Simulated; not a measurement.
# S4Cs2Fe2, r2SCAN: a self-consistent calculation at fixed positions

Program: an electronic-structure code (development build), plane waves with its own PAW datasets. The cell matches entry 1534325 of the Crystallography Open Database, at 1.047 times its volume per atom.

## Input

Lengths are in Å, energies in eV and positions fractional. Keys for the starting density, mixing and convergence are left out.

```yaml
crystal:
  lattice:
    - [-3.61981436, 6.05163915, 2.75166814]
    - [3.61981436, -6.05163915, 2.75166814]
    - [3.61981436, 6.05163915, -2.75166814]
  atoms:
    - { symbol: S, position: [0.0, 0.244, 0.244], spin: 0.0 }
    - { symbol: S, position: [0.0, 0.756, 0.756], spin: 0.0 }
    - { symbol: Cs, position: [0.329, 0.0, 0.329], spin: 0.0 }
    - { symbol: Cs, position: [0.671, 0.0, 0.671], spin: 0.0 }
    - { symbol: Fe, position: [0.242, 0.242, 0.0], spin: 4.0 }
    - { symbol: Fe, position: [0.758, 0.758, 0.0], spin: -4.0 }
    - { symbol: S, position: [0.651, 0.5, 0.151], spin: 0.0 }
    - { symbol: S, position: [0.349, 0.5, 0.849], spin: 0.0 }
kpoints:
  mp_grid: { grid: [4, 4, 3], shift: [0.0, 0.0, 0.0] }
magnetization:
  spin_polarized: true
scf:
  occupations: { method: tetrahedron }
hamiltonian:
  pseudopotentials: { kind: paw }
  xc: r2scan
basis:
  ecutwfc: 500
```

## Result

- Free energy: -23975.5583 eV per cell, -2996.9448 eV per atom (its zero depends on the PAW datasets)
- Valence electrons: 74
- k-points at the start of the run: 26
- Spin: collinear
- Total spin moment of the cell: about 0.0 μB

Electrons near each atom are the smooth valence density's integral over a sphere (radii in Å: S 1.32, Cs 1.40, Fe 1.40). The spheres may overlap, only waves up to 11 Å⁻¹ are summed, and the values aren't ionic charges. The spin moments are the program's own, from other spheres that don't overlap.

| Atom | Electrons | Spin moment, μB |
|---|---|---|
| S 1 | 5.41 | 0.00 |
| S 2 | 5.41 | 0.00 |
| Cs 3 | 6.68 | 0.00 |
| Cs 4 | 6.68 | 0.00 |
| Fe 5 | 15.71 | 3.31 |
| Fe 6 | 15.71 | -3.31 |
| S 7 | 5.36 | 0.00 |
| S 8 | 5.36 | 0.00 |

Long-wave Fourier components of the smooth valence density, as its integral over the cell times exp(-iG·r), in electrons:

| h k l | d, Å | Re | Im |
|---|---|---|---|
| 0 0 1 | 6.213 | 28.9 | 0.00 |
| 1 -1 0 | 6.213 | 28.9 | 0.00 |
| 1 -1 1 | 6.052 | 28.3 | 0.00 |
| 0 1 -1 | 5.010 | -0.30 | 0.00 |
| 1 0 0 | 5.010 | -0.30 | 0.00 |
| 0 1 0 | 4.381 | 3.52 | 0.00 |
| 1 0 -1 | 4.381 | 3.52 | 0.00 |
| 1 -1 -1 | 3.620 | 32.8 | 0.00 |
| 0 1 -2 | 3.549 | -0.65 | 0.00 |
| 1 0 1 | 3.549 | -0.65 | 0.00 |
| 1 -2 1 | 3.549 | -0.65 | 0.00 |
| 2 -1 0 | 3.549 | -0.65 | 0.00 |
| 1 -1 2 | 3.524 | 26.1 | 0.00 |
| 2 -2 1 | 3.524 | 26.1 | 0.00 |

This state isn't known to be the ground state.
